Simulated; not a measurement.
# Sr4Cu2O6, PBE +U: a self-consistent calculation at fixed positions

Program: an electronic-structure code (development build), plane waves with its own PAW datasets. The cell matches entry 2002247 of the Crystallography Open Database, at 1.030 times its volume per atom.

## Input

Lengths are in Å, energies in eV and positions fractional. Keys for the starting density, mixing and convergence are left out.

```yaml
crystal:
  lattice:
    - [0.0, 0.0, 3.52000449]
    - [-12.81544247, 3.95129342, 0.0]
    - [6.40772123, 1.97564671, -1.76000225]
  atoms:
    - { symbol: Sr, position: [0.4262, 0.0738, 0.8524], spin: 0.0 }
    - { symbol: Sr, position: [0.9262, 0.5738, 0.8524], spin: 0.0 }
    - { symbol: Sr, position: [0.0738, 0.4262, 0.1476], spin: 0.0 }
    - { symbol: Sr, position: [0.5738, 0.9262, 0.1476], spin: 0.0 }
    - { symbol: Cu, position: [0.25, 0.25, 0.5], spin: 1.0 }
    - { symbol: Cu, position: [0.75, 0.75, 0.5], spin: -1.0 }
    - { symbol: O, position: [0.327, 0.173, 0.654], spin: 0.0 }
    - { symbol: O, position: [0.827, 0.673, 0.654], spin: 0.0 }
    - { symbol: O, position: [0.173, 0.327, 0.346], spin: 0.0 }
    - { symbol: O, position: [0.673, 0.827, 0.346], spin: 0.0 }
    - { symbol: O, position: [0.0, 0.0, 0.0], spin: 0.0 }
    - { symbol: O, position: [0.5, 0.5, 0.0], spin: 0.0 }
kpoints:
  mp_grid: { grid: [6, 3, 5], shift: [0.5, 0.0, 0.0] }
magnetization:
  spin_polarized: true
scf:
  occupations: { method: fermi_dirac }
hamiltonian:
  pseudopotentials: { kind: paw }
  xc: pbe
  hubbard: { projectors: atomic, sites: [{ species: Cu, l: d, u_eff: 2.33 }] }
basis:
  ecutwfc: 420
```

## Result

- Free energy: -30841.1634 eV per cell, -2570.0969 eV per atom (its zero depends on the PAW datasets)
- Energy extrapolated to zero smearing: -30841.1550 eV per cell
- Valence electrons: 114
- k-points at the start of the run: 45
- Spin: collinear
- Total spin moment of the cell: about 0.0 μB

Electrons near each atom are the smooth valence density's integral over a sphere (radii in Å: Sr 1.40, Cu 1.40, O 0.95). The spheres may overlap, only waves up to 11 Å⁻¹ are summed, and the values aren't ionic charges. The spin moments are the program's own, from other spheres that don't overlap.

| Atom | Electrons | Spin moment, μB |
|---|---|---|
| Sr 1 | 8.12 | 0.00 |
| Sr 2 | 8.12 | 0.00 |
| Sr 3 | 8.12 | 0.00 |
| Sr 4 | 8.12 | 0.00 |
| Cu 5 | 19.02 | 0.28 |
| Cu 6 | 19.02 | -0.28 |
| O 7 | 5.62 | 0.05 |
| O 8 | 5.62 | -0.05 |
| O 9 | 5.62 | 0.05 |
| O 10 | 5.62 | -0.05 |
| O 11 | 5.66 | 0.00 |
| O 12 | 5.66 | 0.00 |

Long-wave Fourier components of the smooth valence density, as its integral over the cell times exp(-iG·r), in electrons:

| h k l | d, Å | Re | Im |
|---|---|---|---|
| 0 2 -1 | 6.408 | 29.5 | 0.00 |
| 0 2 0 | 3.776 | -18.8 | 0.00 |
| 0 0 1 | 3.776 | -18.8 | 0.00 |
| 1 -1 0 | 3.394 | 38.5 | 0.00 |
| 1 1 -1 | 3.394 | 38.5 | 0.00 |
| 0 4 -2 | 3.204 | 7.82 | 0.00 |
| 0 4 -1 | 2.901 | -19.1 | 0.00 |
| 0 2 -2 | 2.901 | -19.1 | 0.00 |
| 1 3 -2 | 2.717 | 35.0 | 0.00 |
| 1 -3 1 | 2.717 | 35.0 | 0.00 |
| 1 1 0 | 2.628 | -51.1 | 0.00 |
| 1 -1 -1 | 2.628 | -51.1 | 0.00 |
| 1 3 -1 | 2.432 | -8.93 | 0.00 |
| 1 -3 0 | 2.432 | -8.93 | 0.00 |

This state isn't known to be the ground state.
